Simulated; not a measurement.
# O3K2F2S2, r2SCAN: a self-consistent calculation at fixed positions

Program: an electronic-structure code (development build), plane waves with its own PAW datasets. The cell is a crystal's, with a point defect. It was generated, and needn't be a real material.

## Input

Lengths are in Å, energies in eV and positions fractional. Keys for the starting density, mixing and convergence are left out.

```yaml
crystal:
  lattice:
    - [7.07312, 0.048941, 0.036149]
    - [0.039809, 5.811768, -0.030169]
    - [-1.418113, -0.033608, 4.500729]
  atoms:
    - { symbol: O, position: [0.683863, 0.033788, 0.3316] }
    - { symbol: O, position: [0.309602, 0.961485, 0.670309] }
    - { symbol: O, position: [0.691841, 0.46158, 0.331367] }
    - { symbol: K, position: [0.290044, 0.247752, 0.149401] }
    - { symbol: K, position: [0.713148, 0.751324, 0.845621] }
    - { symbol: F, position: [0.879311, 0.254145, 0.782506] }
    - { symbol: F, position: [0.119103, 0.749986, 0.21673] }
    - { symbol: S, position: [0.828074, 0.252375, 0.422988] }
    - { symbol: S, position: [0.172326, 0.750753, 0.584606] }
kpoints:
  mp_grid: { grid: [3, 3, 4], shift: [0.5, 0.5, 0.5] }
magnetization:
  spin_polarized: false
scf:
  occupations: { method: fermi_dirac, width: 0.0549 }
  lower_state_search: "off"
hamiltonian:
  pseudopotentials: { kind: paw }
  xc: r2scan
total_charge: -1
basis:
  ecutwfc: 500
```

## Result

- Free energy: -8217.0921 eV per cell, -913.0102 eV per atom (its zero depends on the PAW datasets)
- Energy extrapolated to zero smearing: -8217.0721 eV per cell
- Valence electrons: 63
- k-points at the start of the run: 18
- Spin: not polarised

Electrons near each atom are the smooth valence density's integral over a sphere (radii in Å: O 0.95, K 1.40, F 0.96, S 1.32). The spheres may overlap, only waves up to 11 Å⁻¹ are summed, and the values aren't ionic charges.

| Atom | Electrons |
|---|---|
| O 1 | 5.77 |
| O 2 | 5.86 |
| O 3 | 5.87 |
| K 4 | 7.82 |
| K 5 | 7.82 |
| F 6 | 6.83 |
| F 7 | 6.81 |
| S 8 | 7.52 |
| S 9 | 6.65 |

Long-wave Fourier components of the smooth valence density, as its integral over the cell times exp(-iG·r), in electrons:

| h k l | d, Å | Re | Im |
|---|---|---|---|
| 1 0 0 | 6.757 | 4.32 | 5.15 |
| 0 1 0 | 5.811 | 5.52 | -0.88 |
| 0 0 1 | 4.508 | -4.53 | -4.26 |
| 1 1 0 | 4.428 | 3.66 | -4.27 |
| 1 0 -1 | 4.397 | 2.01 | -4.48 |
| 1 -1 0 | 4.384 | -8.37 | -5.69 |
| 0 1 -1 | 3.580 | 1.99 | -3.71 |
| 0 1 1 | 3.544 | -6.35 | 4.32 |
| 1 1 -1 | 3.535 | -24.0 | 4.15 |
| 1 -1 -1 | 3.479 | 18.0 | 2.86 |
| 2 0 0 | 3.378 | -22.5 | -3.33 |
| 1 0 1 | 3.324 | -1.60 | -0.50 |
| 2 0 -1 | 3.194 | 15.2 | -0.52 |
| 2 1 0 | 2.933 | 14.3 | 2.98 |

This state isn't known to be the ground state.
